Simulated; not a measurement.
# As6Ti8, PBE: a self-consistent calculation at fixed positions

Program: an electronic-structure code (development build), plane waves with its own PAW datasets. The cell is a known structure type with other elements put in, then strained and with its atoms displaced. It was generated, and needn't be a real material.

## Input

Lengths are in Å, energies in eV and positions fractional. Keys for the starting density, mixing and convergence are left out.

```yaml
crystal:
  lattice:
    - [-3.793993, 3.861366, 3.771403]
    - [3.988242, -3.925621, 4.029907]
    - [3.703339, 3.834966, -3.835658]
  atoms:
    - { symbol: As, position: [0.25888, 0.628407, 0.405449] }
    - { symbol: As, position: [0.37559, 0.220263, 0.593788] }
    - { symbol: As, position: [0.757118, 0.856075, 0.127111] }
    - { symbol: As, position: [0.153718, 0.75169, 0.946858] }
    - { symbol: As, position: [0.620819, 0.370832, 0.283165] }
    - { symbol: As, position: [0.858008, 0.088371, 0.725491] }
    - { symbol: Ti, position: [0.108743, 0.133397, 0.115068], spin: 1.0 }
    - { symbol: Ti, position: [0.837922, 0.47133, 0.958844], spin: 1.0 }
    - { symbol: Ti, position: [0.542954, 0.043298, 0.390246], spin: 1.0 }
    - { symbol: Ti, position: [0.987473, 0.853471, 0.52702], spin: 1.0 }
    - { symbol: Ti, position: [0.363501, 0.505847, 0.021544], spin: 1.0 }
    - { symbol: Ti, position: [0.622956, 0.629838, 0.604665], spin: 1.0 }
    - { symbol: Ti, position: [0.988019, 0.337127, 0.52265], spin: 1.0 }
    - { symbol: Ti, position: [0.473533, 0.029457, 0.863832], spin: 1.0 }
kpoints:
  mp_grid: { grid: [4, 3, 4], shift: [0.5, 0.5, 0.0] }
magnetization:
  spin_polarized: true
scf:
  occupations: { method: fermi_dirac }
hamiltonian:
  pseudopotentials: { kind: paw }
  xc: pbe
basis:
  ecutwfc: 420
```

## Result

- Free energy: -49143.2712 eV per cell, -3510.2337 eV per atom (its zero depends on the PAW datasets)
- Energy extrapolated to zero smearing: -49143.0936 eV per cell
- Valence electrons: 186
- k-points at the start of the run: 24
- Spin: collinear, with every site's spin moment under 0.01 μB

Electrons near each atom are the smooth valence density's integral over a sphere (radii in Å: As 1.40, Ti 1.40). The spheres may overlap, only waves up to 11 Å⁻¹ are summed, and the values aren't ionic charges.

| Atom | Electrons |
|---|---|
| As 1 | 14.34 |
| As 2 | 14.48 |
| As 3 | 14.32 |
| As 4 | 14.41 |
| As 5 | 14.61 |
| As 6 | 14.73 |
| Ti 7 | 11.02 |
| Ti 8 | 11.00 |
| Ti 9 | 11.41 |
| Ti 10 | 11.13 |
| Ti 11 | 10.93 |
| Ti 12 | 11.29 |
| Ti 13 | 11.00 |
| Ti 14 | 10.95 |

Long-wave Fourier components of the smooth valence density, as its integral over the cell times exp(-iG·r), in electrons:

| h k l | d, Å | Re | Im |
|---|---|---|---|
| 0 1 0 | 5.613 | 4.08 | -3.24 |
| 0 1 -1 | 5.519 | -3.13 | 1.90 |
| 1 -1 0 | 5.500 | 0.85 | -1.78 |
| 1 0 0 | 5.433 | -3.54 | 3.47 |
| 0 0 1 | 5.375 | -6.77 | 0.06 |
| 1 0 -1 | 5.340 | 7.29 | -9.47 |
| 1 1 -1 | 3.897 | -3.73 | -0.19 |
| 1 -1 1 | 3.847 | -1.40 | -4.74 |
| 1 -1 -1 | 3.841 | -1.44 | 1.94 |
| 0 2 -1 | 3.252 | -3.65 | 8.43 |
| 1 -2 0 | 3.232 | 9.56 | 4.65 |
| 1 -2 1 | 3.216 | -1.97 | -4.95 |
| 1 1 0 | 3.191 | 9.77 | 16.3 |
| 0 1 1 | 3.164 | 4.22 | 21.7 |

This state isn't known to be the ground state.
